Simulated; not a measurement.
# SbIrMn, LDA with spin-orbit coupling: a self-consistent calculation at fixed positions

Program: an electronic-structure code (development build), plane waves with its own PAW datasets. The cell is a known structure type with other elements put in, at an estimated volume. It was generated, and needn't be a real material.

## Input

Lengths are in Å, energies in eV and positions fractional. Keys for the starting density, mixing and convergence are left out.

```yaml
crystal:
  lattice:
    - [0.0, 3.095729, 3.095729]
    - [3.095729, 0.0, 3.095729]
    - [3.095729, 3.095729, 0.0]
  atoms:
    - { symbol: Sb, position: [0.0, 0.0, 0.0] }
    - { symbol: Ir, position: [0.25, 0.25, 0.25], spin: 1, spin_axis: [0.70711, 0.70711, 0.0] }
    - { symbol: Mn, position: [0.5, 0.5, 0.5], spin: -4.5, spin_axis: [0.70711, 0.70711, 0.0] }
kpoints:
  mp_grid: { grid: [5, 5, 5], shift: [0.0, 0.0, 0.0] }
magnetization:
  noncollinear: true
  spin_orbit: true
scf:
  occupations: { method: fermi_dirac }
hamiltonian:
  pseudopotentials: { kind: paw_fr }
  xc: lda
basis:
  ecutwfc: 420
```

## Result

- Free energy: -21873.3823 eV per cell, -7291.1274 eV per atom (its zero depends on the PAW datasets)
- Energy extrapolated to zero smearing: -21873.3526 eV per cell
- Valence electrons: 47
- k-points at the start of the run: 45
- Spin: spinor wavefunctions
- Total spin moment of the cell: about (-2.3, -2.3, 0.0) μB

Electrons near each atom are the smooth valence density's integral over a sphere (radii in Å: Sb 1.40, Ir 1.40, Mn 1.40). The spheres may overlap, only waves up to 11 Å⁻¹ are summed, and the values aren't ionic charges. The spin moments are the program's own, under a smooth weight round each atom that overlaps its neighbours', so an atom can show some of a neighbour's spin and they needn't add up to the total.

| Atom | Electrons | Spin moment (x, y, z), μB |
|---|---|---|
| Sb 1 | 13.26 | 0.04, 0.04, 0.00 |
| Ir 2 | 16.09 | 0.04, 0.04, 0.00 |
| Mn 3 | 14.24 | -2.23, -2.23, 0.00 |

Long-wave Fourier components of the smooth valence density, as its integral over the cell times exp(-iG·r), in electrons:

| h k l | d, Å | Re | Im |
|---|---|---|---|
| 0 0 1 | 3.575 | -1.31 | -11.6 |
| 0 1 0 | 3.575 | -1.31 | -11.6 |
| 1 0 0 | 3.575 | -1.31 | -11.6 |
| 1 1 1 | 3.575 | -1.31 | 11.6 |
| 0 1 1 | 3.096 | 9.35 | 0.00 |
| 1 0 1 | 3.096 | 9.35 | 0.00 |
| 1 1 0 | 3.096 | 9.35 | 0.00 |
| 0 1 -1 | 2.189 | 21.3 | 0.00 |
| 1 0 -1 | 2.189 | 21.3 | 0.00 |
| 1 1 2 | 2.189 | 21.3 | 0.00 |
| 1 -1 0 | 2.189 | 21.3 | 0.00 |
| 1 2 1 | 2.189 | 21.3 | 0.00 |
| 2 1 1 | 2.189 | 21.3 | 0.00 |
| 0 1 2 | 1.867 | -1.63 | 4.85 |

This state isn't known to be the ground state.
